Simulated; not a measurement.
# Rb2Al2F8, a composed functional: a self-consistent calculation at fixed positions

Program: an electronic-structure code (development build), plane waves with its own PAW datasets. The cell is disordered. It was generated, and needn't be a real material.

## Input

Lengths are in Å, energies in eV and positions fractional. Keys for the starting density, mixing and convergence are left out.

```yaml
crystal:
  lattice:
    - [5.087055, 1.319034, -0.582247]
    - [-3.556484, 4.031454, 0.846234]
    - [0.414582, -1.226839, 6.52256]
  atoms:
    - { symbol: Rb, position: [0.735557, 0.293401, 0.135694] }
    - { symbol: Rb, position: [0.129875, 0.172831, 0.734259] }
    - { symbol: Al, position: [0.082795, 0.910452, 0.301289] }
    - { symbol: Al, position: [0.429365, 0.717832, 0.310911] }
    - { symbol: F, position: [0.509379, 0.96248, 0.746669] }
    - { symbol: F, position: [0.090093, 0.545621, 0.48477] }
    - { symbol: F, position: [0.235294, 0.82212, 0.997445] }
    - { symbol: F, position: [0.715096, 0.784373, 0.097473] }
    - { symbol: F, position: [0.357652, 0.324726, 0.373332] }
    - { symbol: F, position: [0.716039, 0.639425, 0.501415] }
    - { symbol: F, position: [0.555015, 0.156767, 0.540938] }
    - { symbol: F, position: [0.59477, 0.730628, 0.851248] }
kpoints:
  mp_grid: { grid: [4, 4, 3], shift: [0.5, 0.5, 0.5] }
magnetization:
  spin_polarized: false
scf:
  occupations: { method: fermi_dirac }
  lower_state_search: "off"
hamiltonian:
  pseudopotentials: { kind: paw }
  xc: { exchange: { rpbe: 0.65, rpw86: 0.35 }, correlation: pbe }
basis:
  ecutwfc: 420
```

## Result

- Free energy: -14146.5320 eV per cell, -1178.8777 eV per atom (its zero depends on the PAW datasets)
- Energy extrapolated to zero smearing: -14146.4962 eV per cell
- Valence electrons: 80
- k-points at the start of the run: 24
- Spin: not polarised

Electrons near each atom are the smooth valence density's integral over a sphere (radii in Å: Rb 1.40, Al 1.40, F 0.96). The spheres may overlap, only waves up to 11 Å⁻¹ are summed, and the values aren't ionic charges.

| Atom | Electrons |
|---|---|
| Rb 1 | 7.53 |
| Rb 2 | 7.50 |
| Al 3 | 1.98 |
| Al 4 | 2.14 |
| F 5 | 6.58 |
| F 6 | 6.69 |
| F 7 | 6.65 |
| F 8 | 6.74 |
| F 9 | 6.73 |
| F 10 | 6.67 |
| F 11 | 6.63 |
| F 12 | 6.65 |

Long-wave Fourier components of the smooth valence density, as its integral over the cell times exp(-iG·r), in electrons:

| h k l | d, Å | Re | Im |
|---|---|---|---|
| 0 0 1 | 6.601 | -5.92 | 2.87 |
| 0 1 0 | 4.815 | 2.07 | 6.13 |
| 1 0 0 | 4.659 | -14.5 | 4.09 |
| 1 -1 0 | 4.579 | -0.76 | -0.94 |
| 0 1 -1 | 4.041 | 13.5 | 1.74 |
| 1 0 -1 | 4.039 | -3.11 | 8.03 |
| 1 -1 -1 | 3.841 | 5.41 | 7.05 |
| 0 1 1 | 3.754 | 7.04 | 23.3 |
| 1 -1 1 | 3.688 | -7.52 | 3.75 |
| 1 0 1 | 3.609 | 3.35 | -1.02 |
| 0 0 2 | 3.300 | 10.3 | -0.79 |
| 1 0 -2 | 2.858 | -8.47 | 4.94 |
| 0 1 -2 | 2.826 | -7.27 | 14.8 |
| 1 1 0 | 2.766 | -14.9 | -2.11 |

This state isn't known to be the ground state.
